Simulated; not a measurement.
# As2O8Tb2, PBE: a self-consistent calculation at fixed positions

Program: an electronic-structure code (development build), plane waves with its own PAW datasets. The cell is a slab in vacuum. It was generated, and needn't be a real material.

## Input

Lengths are in Å, energies in eV and positions fractional. Keys for the starting density, mixing and convergence are left out.

```yaml
crystal:
  lattice:
    - [5.806145, 0.0, 0.0]
    - [-2.681756, -5.648291, 0.0]
    - [0.0, 0.0, 16.248498]
  atoms:
    - { symbol: As, position: [0.441093, 0.454851, 0.025175] }
    - { symbol: As, position: [0.413086, 0.934473, 0.180979] }
    - { symbol: O, position: [0.186048, 0.371509, 0.083961] }
    - { symbol: O, position: [0.180537, 0.844028, 0.127408] }
    - { symbol: O, position: [0.798156, 0.653175, 0.277235] }
    - { symbol: O, position: [0.321805, 0.650348, 0.239062] }
    - { symbol: O, position: [0.692693, 0.00382, 0.130266] }
    - { symbol: O, position: [0.988954, 0.183771, 0.280986] }
    - { symbol: O, position: [0.497222, 0.184489, 0.241756] }
    - { symbol: O, position: [0.702002, 0.525362, 0.083099] }
    - { symbol: Tb, position: [0.947811, 0.95085, 0.022032] }
    - { symbol: Tb, position: [0.92477, 0.448417, 0.182047] }
kpoints:
  mp_grid: { grid: [4, 3, 1], shift: [0.5, 0.5, 0.0] }
magnetization:
  spin_polarized: false
scf:
  occupations: { method: fermi_dirac }
  lower_state_search: "off"
hamiltonian:
  pseudopotentials: { kind: paw }
  xc: pbe
basis:
  ecutwfc: 420
```

## Result

- Free energy: -34120.3068 eV per cell, -2843.3589 eV per atom (its zero depends on the PAW datasets)
- Energy extrapolated to zero smearing: -34119.4290 eV per cell
- Valence electrons: 116
- k-points at the start of the run: 6
- Spin: not polarised

Electrons near each atom are the smooth valence density's integral over a sphere (radii in Å: As 1.40, O 0.95, Tb 1.40). The spheres may overlap, only waves up to 11 Å⁻¹ are summed, and the values aren't ionic charges.

| Atom | Electrons |
|---|---|
| As 1 | 15.52 |
| As 2 | 17.03 |
| O 3 | 5.78 |
| O 4 | 6.06 |
| O 5 | 5.21 |
| O 6 | 5.51 |
| O 7 | 5.74 |
| O 8 | 5.17 |
| O 9 | 5.59 |
| O 10 | 5.78 |
| Tb 11 | 16.76 |
| Tb 12 | 16.81 |

Long-wave Fourier components of the smooth valence density, as its integral over the cell times exp(-iG·r), in electrons:

| h k l | d, Å | Re | Im |
|---|---|---|---|
| 0 0 1 | 16.248 | 63.4 | -73.6 |
| 0 0 2 | 8.124 | -7.65 | -51.7 |
| 0 1 0 | 5.648 | -3.41 | 1.48 |
| 0 0 3 | 5.416 | -6.00 | -2.73 |
| 0 1 1 | 5.335 | -0.14 | 4.92 |
| 0 1 -1 | 5.335 | -1.65 | -1.19 |
| 1 0 0 | 5.245 | 5.72 | 1.78 |
| 1 -1 0 | 5.081 | 0.72 | -1.41 |
| 1 0 1 | 4.991 | 3.95 | -3.07 |
| 1 0 -1 | 4.991 | 1.54 | 2.01 |
| 1 -1 1 | 4.849 | 13.0 | 21.2 |
| 1 -1 -1 | 4.849 | 17.6 | -21.4 |
| 0 1 2 | 4.638 | 3.86 | 1.61 |
| 0 1 -2 | 4.638 | -1.20 | -0.81 |

This state isn't known to be the ground state.
